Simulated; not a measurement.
# Zn2Fe2Sb2O2LiCr, a composed functional: a self-consistent calculation at fixed positions

Program: an electronic-structure code (development build), plane waves with its own PAW datasets. The cell is a stack of two films. It was generated, and needn't be a real material.

## Input

Lengths are in Å, energies in eV and positions fractional. Keys for the starting density, mixing and convergence are left out.

```yaml
crystal:
  lattice:
    - [6.139377, -0.005401, 0.213179]
    - [-1.008492, -3.245983, -0.115973]
    - [0.239099, 0.164921, 7.0692]
  atoms:
    - { symbol: Zn, position: [0.042646, 0.477775, 0.078447] }
    - { symbol: Zn, position: [0.477238, 0.223566, 0.42645] }
    - { symbol: Fe, position: [0.726446, 0.850118, 0.256315] }
    - { symbol: Fe, position: [0.195242, 0.513684, 0.56301] }
    - { symbol: Sb, position: [0.355911, 0.727515, 0.168948] }
    - { symbol: Sb, position: [0.844564, 0.422516, 0.505637] }
    - { symbol: O, position: [0.410516, 0.417093, 0.729996] }
    - { symbol: O, position: [0.927495, 0.141865, 0.886151] }
    - { symbol: Li, position: [0.558611, 0.451608, 0.946866] }
    - { symbol: Cr, position: [0.129389, 0.782097, 0.817834] }
kpoints:
  mp_grid: { grid: [3, 6, 3], shift: [0.0, 0.5, 0.0] }
magnetization:
  spin_polarized: false
scf:
  occupations: { method: fermi_dirac, width: 0.1016 }
  lower_state_search: "off"
hamiltonian:
  pseudopotentials: { kind: paw }
  xc: { exchange: pbe, correlation: lyp }
basis:
  ecutwfc: 420
```

## Result

- Free energy: -33269.5130 eV per cell, -3326.9513 eV per atom (its zero depends on the PAW datasets)
- Energy extrapolated to zero smearing: -33269.3311 eV per cell
- Valence electrons: 115
- k-points at the start of the run: 27
- Spin: not polarised

Electrons near each atom are the smooth valence density's integral over a sphere (radii in Å: Zn 1.40, Fe 1.40, Sb 1.40, O 0.95, Li 1.40, Cr 1.40). The spheres may overlap, only waves up to 11 Å⁻¹ are summed, and the values aren't ionic charges.

| Atom | Electrons |
|---|---|
| Zn 1 | 12.84 |
| Zn 2 | 11.97 |
| Fe 3 | 15.98 |
| Fe 4 | 16.59 |
| Sb 5 | 13.91 |
| Sb 6 | 13.63 |
| O 7 | 5.59 |
| O 8 | 5.68 |
| Li 9 | 3.48 |
| Cr 10 | 13.88 |

Long-wave Fourier components of the smooth valence density, as its integral over the cell times exp(-iG·r), in electrons:

| h k l | d, Å | Re | Im |
|---|---|---|---|
| 0 0 1 | 7.050 | -10.0 | -8.60 |
| 1 0 0 | 5.859 | 8.13 | -11.7 |
| 1 0 1 | 4.624 | 25.6 | 11.0 |
| 1 0 -1 | 4.397 | -8.19 | -19.3 |
| 0 0 2 | 3.525 | 2.30 | -4.83 |
| 1 -1 0 | 3.274 | -18.3 | 12.0 |
| 0 1 0 | 3.244 | -22.8 | 9.12 |
| 1 0 2 | 3.091 | -2.50 | -5.68 |
| 1 -1 1 | 3.062 | 13.9 | 6.41 |
| 0 1 -1 | 3.003 | 1.83 | 22.5 |
| 1 0 -2 | 2.954 | 23.1 | 1.03 |
| 2 0 0 | 2.929 | -4.22 | 0.83 |
| 0 1 1 | 2.894 | 18.8 | 6.43 |
| 1 -1 -1 | 2.886 | -9.96 | 7.27 |

This state isn't known to be the ground state.
